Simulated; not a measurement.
# Nb3Mn3Ge3, PBE: a self-consistent calculation at fixed positions

Program: an electronic-structure code (development build), plane waves with its own PAW datasets. The cell is strained, with displaced atoms. It was generated, and needn't be a real material.

## Input

Lengths are in Å, energies in eV and positions fractional. Keys for the starting density, mixing and convergence are left out.

```yaml
crystal:
  lattice:
    - [6.723521, -0.014774, 0.015635]
    - [-3.374556, 5.816277, -0.034239]
    - [0.008681, -0.016938, 3.732367]
  atoms:
    - { symbol: Nb, position: [0.574956, 0.989584, 0.50772] }
    - { symbol: Nb, position: [0.417925, 0.428489, 0.477255] }
    - { symbol: Nb, position: [0.985353, 0.574577, 0.518915] }
    - { symbol: Mn, position: [0.281157, 0.006233, 0.028679] }
    - { symbol: Mn, position: [0.711201, 0.707621, 0.967162] }
    - { symbol: Mn, position: [0.007871, 0.292175, 0.993651] }
    - { symbol: Ge, position: [0.321937, 0.687789, 0.975068] }
    - { symbol: Ge, position: [0.676947, 0.315787, 0.944236] }
    - { symbol: Ge, position: [0.996144, 0.004478, 0.509609] }
kpoints:
  mp_grid: { grid: [3, 3, 5], shift: [0.5, 0.5, 0.0] }
magnetization:
  spin_polarized: false
scf:
  occupations: { method: fermi_dirac }
  lower_state_search: "off"
hamiltonian:
  pseudopotentials: { kind: paw }
  xc: pbe
basis:
  ecutwfc: 420
```

## Result

- Free energy: -38238.5772 eV per cell, -4248.7308 eV per atom (its zero depends on the PAW datasets)
- Energy extrapolated to zero smearing: -38238.3735 eV per cell
- Valence electrons: 126
- k-points at the start of the run: 23
- Spin: not polarised

Electrons near each atom are the smooth valence density's integral over a sphere (radii in Å: Nb 1.40, Mn 1.40, Ge 1.40). The spheres may overlap, only waves up to 11 Å⁻¹ are summed, and the values aren't ionic charges.

| Atom | Electrons |
|---|---|
| Nb 1 | 11.33 |
| Nb 2 | 11.13 |
| Nb 3 | 11.30 |
| Mn 4 | 14.67 |
| Mn 5 | 14.58 |
| Mn 6 | 14.69 |
| Ge 7 | 13.60 |
| Ge 8 | 13.61 |
| Ge 9 | 13.13 |

Long-wave Fourier components of the smooth valence density, as its integral over the cell times exp(-iG·r), in electrons:

| h k l | d, Å | Re | Im |
|---|---|---|---|
| 1 -1 0 | 5.830 | -3.00 | 0.45 |
| 0 1 0 | 5.809 | 0.56 | 0.11 |
| 1 0 0 | 5.808 | 0.87 | 0.01 |
| 0 0 1 | 3.732 | 20.0 | 7.10 |
| 1 -2 0 | 3.362 | 6.06 | -12.0 |
| 2 -1 0 | 3.362 | 7.06 | 11.7 |
| 1 1 0 | 3.349 | 5.32 | -15.2 |
| 1 -1 1 | 3.156 | -11.4 | -3.17 |
| 0 1 -1 | 3.153 | -6.02 | 3.08 |
| 1 0 -1 | 3.141 | -0.37 | -1.94 |
| 1 0 1 | 3.139 | -13.3 | -1.73 |
| 1 -1 -1 | 3.131 | -10.4 | 1.39 |
| 0 1 1 | 3.127 | -7.87 | -3.95 |
| 2 -2 0 | 2.915 | 10.4 | 0.35 |

This state isn't known to be the ground state.
